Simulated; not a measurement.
# HBa, a composed functional: a self-consistent calculation at fixed positions

Program: an electronic-structure code (development build), plane waves with its own PAW datasets. The cell is a known structure type with other elements put in, at an estimated volume. It was generated, and needn't be a real material.

## Input

Lengths are in Å, energies in eV and positions fractional. Keys for the starting density, mixing and convergence are left out.

```yaml
crystal:
  lattice:
    - [0.0, 2.999122, 2.999122]
    - [2.999122, 0.0, 2.999122]
    - [2.999122, 2.999122, 0.0]
  atoms:
    - { symbol: H, position: [0.0, 0.0, 0.0] }
    - { symbol: Ba, position: [0.5, 0.5, 0.5] }
kpoints:
  mp_grid: { grid: [5, 5, 5], shift: [0.0, 0.0, 0.0] }
magnetization:
  spin_polarized: false
scf:
  occupations: { method: fermi_dirac }
  lower_state_search: "off"
hamiltonian:
  pseudopotentials: { kind: paw }
  xc: { exchange: rpbe, correlation: lyp }
basis:
  ecutwfc: 420
```

## Result

- Free energy: -5970.5951 eV per cell, -2985.2975 eV per atom (its zero depends on the PAW datasets)
- Energy extrapolated to zero smearing: -5970.5712 eV per cell
- Valence electrons: 11
- k-points at the start of the run: 10
- Spin: not polarised

Electrons near each atom are the smooth valence density's integral over a sphere (radii in Å: H 0.66, Ba 1.40). The spheres may overlap, only waves up to 11 Å⁻¹ are summed, and the values aren't ionic charges.

| Atom | Electrons |
|---|---|
| H 1 | 0.61 |
| Ba 2 | 7.38 |

Long-wave Fourier components of the smooth valence density, as its integral over the cell times exp(-iG·r), in electrons:

| h k l | d, Å | Re | Im |
|---|---|---|---|
| 0 0 1 | 3.463 | -3.42 | 0.00 |
| 0 1 0 | 3.463 | -3.42 | 0.00 |
| 1 0 0 | 3.463 | -3.42 | 0.00 |
| 1 1 1 | 3.463 | -3.42 | 0.00 |
| 0 1 1 | 2.999 | 4.22 | 0.00 |
| 1 0 1 | 2.999 | 4.22 | 0.00 |
| 1 1 0 | 2.999 | 4.22 | 0.00 |
| 0 1 -1 | 2.121 | 1.81 | 0.00 |
| 1 0 -1 | 2.121 | 1.81 | 0.00 |
| 1 1 2 | 2.121 | 1.81 | 0.00 |
| 1 2 1 | 2.121 | 1.81 | 0.00 |
| 1 -1 0 | 2.121 | 1.81 | 0.00 |
| 2 1 1 | 2.121 | 1.81 | 0.00 |
| 1 1 -1 | 1.808 | -0.08 | 0.00 |

This state isn't known to be the ground state.
